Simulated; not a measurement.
# Tl3YbIn2Li2O4, a composed functional: a self-consistent calculation at fixed positions

Program: an electronic-structure code (development build), plane waves with its own PAW datasets. The cell is a stack of two films. It was generated, and needn't be a real material.

## Input

Lengths are in Å, energies in eV and positions fractional. Keys for the starting density, mixing and convergence are left out.

```yaml
crystal:
  lattice:
    - [4.49393, -0.006287, -0.001008]
    - [-0.006287, 4.500583, 0.012715]
    - [-0.002217, 0.027954, 9.922436]
  atoms:
    - { symbol: Tl, position: [0.654969, 0.268203, 0.385584] }
    - { symbol: Tl, position: [0.132445, 0.291904, 0.083102] }
    - { symbol: Tl, position: [0.628229, 0.789962, 0.117883] }
    - { symbol: Yb, position: [0.172339, 0.794323, 0.374942] }
    - { symbol: In, position: [0.593085, 0.27305, 0.877279] }
    - { symbol: In, position: [0.045586, 0.261501, 0.630555] }
    - { symbol: Li, position: [0.083209, 0.788698, 0.841247] }
    - { symbol: Li, position: [0.594633, 0.751443, 0.641158] }
    - { symbol: O, position: [0.611814, 0.280881, 0.662632] }
    - { symbol: O, position: [0.567183, 0.728898, 0.865277] }
    - { symbol: O, position: [0.145493, 0.200985, 0.875826] }
    - { symbol: O, position: [0.138549, 0.759734, 0.676022] }
kpoints:
  mp_grid: { grid: [4, 4, 2], shift: [0.5, 0.0, 0.0] }
magnetization:
  spin_polarized: false
scf:
  occupations: { method: gaussian, width: 0.0126 }
  lower_state_search: "off"
hamiltonian:
  pseudopotentials: { kind: paw }
  xc: { exchange: rpw86, correlation: pbe }
basis:
  ecutwfc: 420
```

## Result

- Free energy: -62441.5234 eV per cell, -5203.4603 eV per atom (its zero depends on the PAW datasets)
- Energy extrapolated to zero smearing: -62441.5230 eV per cell
- Valence electrons: 119
- k-points at the start of the run: 16
- Spin: not polarised

Electrons near each atom are the smooth valence density's integral over a sphere (radii in Å: Tl 1.40, Yb 1.40, In 1.40, Li 1.40, O 0.95). The spheres may overlap, only waves up to 11 Å⁻¹ are summed, and the values aren't ionic charges.

| Atom | Electrons |
|---|---|
| Tl 1 | 11.38 |
| Tl 2 | 11.45 |
| Tl 3 | 11.31 |
| Yb 4 | 22.02 |
| In 5 | 11.72 |
| In 6 | 11.57 |
| Li 7 | 4.14 |
| Li 8 | 2.93 |
| O 9 | 5.70 |
| O 10 | 5.61 |
| O 11 | 5.72 |
| O 12 | 5.62 |

Long-wave Fourier components of the smooth valence density, as its integral over the cell times exp(-iG·r), in electrons:

| h k l | d, Å | Re | Im |
|---|---|---|---|
| 0 0 1 | 9.922 | -3.35 | 2.34 |
| 0 0 2 | 4.961 | -1.15 | 13.1 |
| 0 1 0 | 4.500 | 2.89 | -5.08 |
| 1 0 0 | 4.494 | 2.74 | -9.63 |
| 0 1 1 | 4.107 | 15.1 | -11.8 |
| 1 0 -1 | 4.094 | -6.19 | 10.2 |
| 1 0 1 | 4.093 | -17.3 | 5.83 |
| 0 1 -1 | 4.090 | -20.0 | -3.17 |
| 0 1 2 | 3.343 | -9.42 | -1.46 |
| 1 0 -2 | 3.331 | -5.55 | 6.95 |
| 1 0 2 | 3.330 | 7.32 | -7.94 |
| 0 1 -2 | 3.324 | 7.82 | -11.5 |
| 0 0 3 | 3.307 | 14.7 | -14.4 |
| 1 -1 0 | 3.184 | -9.91 | -5.55 |

This state isn't known to be the ground state.
